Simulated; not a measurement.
# NLa6Ba, r2SCAN: a self-consistent calculation at fixed positions

Program: an electronic-structure code (development build), plane waves with its own PAW datasets. The cell is a known structure type with other elements put in, at an estimated volume. It was generated, and needn't be a real material.

## Input

Lengths are in Å, energies in eV and positions fractional. Keys for the starting density, mixing and convergence are left out.

```yaml
crystal:
  lattice:
    - [4.678, 2.70085, 3.070638]
    - [-4.678, 2.70085, 3.070638]
    - [0.0, -5.401688, 3.070638]
  atoms:
    - { symbol: "N", position: [0.0, 0.0, 0.0] }
    - { symbol: La, position: [0.2369, 0.3236, 0.9315] }
    - { symbol: La, position: [0.9315, 0.2369, 0.3236] }
    - { symbol: La, position: [0.3236, 0.9315, 0.2369] }
    - { symbol: La, position: [0.7631, 0.6764, 0.0685] }
    - { symbol: La, position: [0.0685, 0.7631, 0.6764] }
    - { symbol: La, position: [0.6764, 0.0685, 0.7631] }
    - { symbol: Ba, position: [0.5, 0.5001, 0.5] }
kpoints:
  mp_grid: { grid: [3, 3, 3], shift: [0.0, 0.0, 0.0] }
magnetization:
  spin_polarized: false
scf:
  occupations: { method: fermi_dirac }
  lower_state_search: "off"
hamiltonian:
  pseudopotentials: { kind: paw }
  xc: r2scan
total_charge: -2
basis:
  ecutwfc: 500
```

## Result

- Free energy: -43912.7222 eV per cell, -5489.0903 eV per atom (its zero depends on the PAW datasets)
- Energy extrapolated to zero smearing: -43912.5743 eV per cell
- Valence electrons: 83
- k-points at the start of the run: 14
- Spin: not polarised

Electrons near each atom are the smooth valence density's integral over a sphere (radii in Å: N 1.02, La 1.40, Ba 1.40). The spheres may overlap, only waves up to 11 Å⁻¹ are summed, and the values aren't ionic charges.

| Atom | Electrons |
|---|---|
| N 1 | 4.99 |
| La 2 | 8.49 |
| La 3 | 8.49 |
| La 4 | 8.49 |
| La 5 | 8.49 |
| La 6 | 8.49 |
| La 7 | 8.49 |
| Ba 8 | 7.65 |

Long-wave Fourier components of the smooth valence density, as its integral over the cell times exp(-iG·r), in electrons:

| h k l | d, Å | Re | Im |
|---|---|---|---|
| 0 1 0 | 6.084 | 6.31 | 0.00 |
| 1 0 0 | 6.084 | 6.31 | 0.00 |
| 0 0 1 | 6.084 | 6.31 | 0.00 |
| 0 1 -1 | 4.678 | 6.82 | 0.00 |
| 1 0 -1 | 4.678 | 6.82 | 0.00 |
| 1 -1 0 | 4.678 | 6.82 | 0.00 |
| 1 1 0 | 4.004 | 3.67 | 0.00 |
| 0 1 1 | 4.004 | 3.67 | 0.00 |
| 1 0 1 | 4.004 | 3.67 | 0.00 |
| 1 1 -1 | 3.708 | 8.55 | 0.00 |
| 1 -1 1 | 3.708 | 8.55 | 0.00 |
| 1 -1 -1 | 3.708 | 8.55 | 0.00 |
| 1 1 1 | 3.071 | -24.6 | 0.00 |
| 0 2 0 | 3.042 | -0.74 | 0.00 |

This state isn't known to be the ground state.
